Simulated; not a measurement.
# CaF6Cr, PBEsol with spin-orbit coupling: a self-consistent calculation at fixed positions

Program: an electronic-structure code (development build), plane waves with its own PAW datasets. The cell is a known structure type with other elements put in, at an estimated volume. It was generated, and needn't be a real material.

## Input

Lengths are in Å, energies in eV and positions fractional. Keys for the starting density, mixing and convergence are left out.

```yaml
crystal:
  lattice:
    - [2.591284, 4.488234, 0.0]
    - [-2.591284, 4.488234, 0.0]
    - [-2.591284, 1.496075, 4.856366]
  atoms:
    - { symbol: Ca, position: [0.5, 0.0, 0.5] }
    - { symbol: F, position: [0.249, 0.846, 0.79] }
    - { symbol: F, position: [0.905, 0.459, 0.79] }
    - { symbol: F, position: [0.636, 0.115, 0.79] }
    - { symbol: F, position: [0.751, 0.154, 0.21] }
    - { symbol: F, position: [0.095, 0.541, 0.21] }
    - { symbol: F, position: [0.364, 0.885, 0.21] }
    - { symbol: Cr, position: [0.0, 0.0, 0.0], spin: 3, spin_axis: [0.5, 0.86603, 0.0] }
kpoints:
  mp_grid: { grid: [4, 5, 4], shift: [0.0, 0.0, 0.0] }
magnetization:
  noncollinear: true
  spin_orbit: true
scf:
  occupations: { method: fermi_dirac }
hamiltonian:
  pseudopotentials: { kind: paw_fr }
  xc: pbesol
basis:
  ecutwfc: 420
```

## Result

- Free energy: -9952.8616 eV per cell, -1244.1077 eV per atom (its zero depends on the PAW datasets)
- Energy extrapolated to zero smearing: -9952.7729 eV per cell
- Valence electrons: 66
- k-points at the start of the run: 42
- Spin: spinor wavefunctions
- Total spin moment of the cell: about (1.0, 1.7, 0.0) μB

Electrons near each atom are the smooth valence density's integral over a sphere (radii in Å: Ca 1.40, F 0.96, Cr 1.40). The spheres may overlap, only waves up to 11 Å⁻¹ are summed, and the values aren't ionic charges. The spin moments are the program's own, under a smooth weight round each atom that overlaps its neighbours', so an atom can show some of a neighbour's spin and they needn't add up to the total.

| Atom | Electrons | Spin moment (x, y, z), μB |
|---|---|---|
| Ca 1 | 8.67 | 0.00, 0.00, 0.00 |
| F 2 | 6.69 | 0.06, 0.10, 0.00 |
| F 3 | 6.69 | 0.06, 0.10, 0.00 |
| F 4 | 6.69 | 0.06, 0.10, 0.00 |
| F 5 | 6.69 | 0.06, 0.10, 0.00 |
| F 6 | 6.69 | 0.06, 0.10, 0.00 |
| F 7 | 6.69 | 0.06, 0.10, 0.00 |
| Cr 8 | 14.40 | 0.90, 1.57, 0.00 |

Long-wave Fourier components of the smooth valence density, as its integral over the cell times exp(-iG·r), in electrons:

| h k l | d, Å | Re | Im |
|---|---|---|---|
| 0 0 1 | 4.856 | 13.5 | 0.00 |
| 1 1 0 | 4.289 | 5.96 | 0.00 |
| 0 1 1 | 4.289 | 5.96 | 0.00 |
| 1 0 0 | 4.289 | 5.96 | 0.00 |
| 0 1 0 | 3.821 | 21.2 | 0.00 |
| 1 0 -1 | 3.821 | 21.2 | 0.00 |
| 1 1 1 | 3.821 | 21.2 | 0.00 |
| 1 1 -1 | 2.828 | 11.3 | 0.00 |
| 0 1 2 | 2.828 | 11.3 | 0.00 |
| 1 0 1 | 2.828 | 11.3 | 0.00 |
| 1 -1 -1 | 2.591 | -1.08 | 0.00 |
| 1 2 1 | 2.591 | -1.08 | 0.00 |
| 2 1 0 | 2.591 | -1.08 | 0.00 |
| 0 1 -1 | 2.444 | 3.15 | 0.00 |

This state isn't known to be the ground state.
